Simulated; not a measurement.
# Mg8Yb4, PBE: a self-consistent calculation at fixed positions

Program: an electronic-structure code (development build), plane waves with its own PAW datasets. The cell is a slab in vacuum. It was generated, and needn't be a real material.

## Input

Lengths are in Å, energies in eV and positions fractional. Keys for the starting density, mixing and convergence are left out.

```yaml
crystal:
  lattice:
    - [10.139886, 0.0, 0.0]
    - [0.10088, -6.261608, 0.0]
    - [0.0, 0.0, 13.846434]
  atoms:
    - { symbol: Mg, position: [0.241048, 0.479055, 0.157999] }
    - { symbol: Mg, position: [0.737925, 0.459599, 0.265994] }
    - { symbol: Mg, position: [0.226473, 0.676366, 0.329397] }
    - { symbol: Mg, position: [0.713572, 0.047842, 0.247772] }
    - { symbol: Mg, position: [0.249794, 0.992381, 0.113616] }
    - { symbol: Mg, position: [0.769789, 0.709768, 0.063382] }
    - { symbol: Yb, position: [0.042638, 0.198207, 0.313994] }
    - { symbol: Yb, position: [0.53104, 0.231734, 0.051794] }
    - { symbol: Yb, position: [0.41694, 0.242014, 0.322372] }
    - { symbol: Yb, position: [0.949407, 0.233887, 0.056072] }
    - { symbol: Mg, position: [0.986107, 0.683951, 0.178224] }
    - { symbol: Mg, position: [0.506448, 0.74995, 0.195586] }
kpoints:
  mp_grid: { grid: [2, 3, 1], shift: [0.5, 0.0, 0.0] }
magnetization:
  spin_polarized: false
scf:
  occupations: { method: fermi_dirac }
  lower_state_search: "off"
hamiltonian:
  pseudopotentials: { kind: paw }
  xc: pbe
basis:
  ecutwfc: 420
```

## Result

- Free energy: -70565.5462 eV per cell, -5880.4622 eV per atom (its zero depends on the PAW datasets)
- Energy extrapolated to zero smearing: -70565.2882 eV per cell
- Valence electrons: 176
- k-points at the start of the run: 3
- Spin: not polarised

Electrons near each atom are the smooth valence density's integral over a sphere (radii in Å: Mg 1.40, Yb 1.40). The spheres may overlap, only waves up to 11 Å⁻¹ are summed, and the values aren't ionic charges.

| Atom | Electrons |
|---|---|
| Mg 1 | 8.93 |
| Mg 2 | 8.85 |
| Mg 3 | 8.83 |
| Mg 4 | 8.88 |
| Mg 5 | 8.79 |
| Mg 6 | 8.81 |
| Yb 7 | 21.94 |
| Yb 8 | 21.92 |
| Yb 9 | 21.95 |
| Yb 10 | 21.94 |
| Mg 11 | 8.88 |
| Mg 12 | 8.82 |

Long-wave Fourier components of the smooth valence density, as its integral over the cell times exp(-iG·r), in electrons:

| h k l | d, Å | Re | Im |
|---|---|---|---|
| 0 0 1 | 13.846 | 48.5 | -123 |
| 1 0 0 | 10.139 | 1.76 | -4.90 |
| 1 0 1 | 8.180 | -9.75 | 16.8 |
| 1 0 -1 | 8.180 | 11.6 | 20.0 |
| 0 0 2 | 6.923 | -26.7 | -22.4 |
| 0 1 0 | 6.262 | 2.52 | -55.9 |
| 1 0 2 | 5.717 | 15.1 | 12.0 |
| 1 0 -2 | 5.717 | -15.4 | 15.6 |
| 0 1 1 | 5.705 | -28.7 | -11.4 |
| 0 1 -1 | 5.705 | 33.4 | -12.5 |
| 1 1 0 | 5.366 | -3.80 | 1.59 |
| 1 -1 0 | 5.290 | 1.87 | -1.85 |
| 2 0 0 | 5.069 | 30.1 | 5.87 |
| 1 1 1 | 5.004 | 1.07 | 2.67 |

This state isn't known to be the ground state.
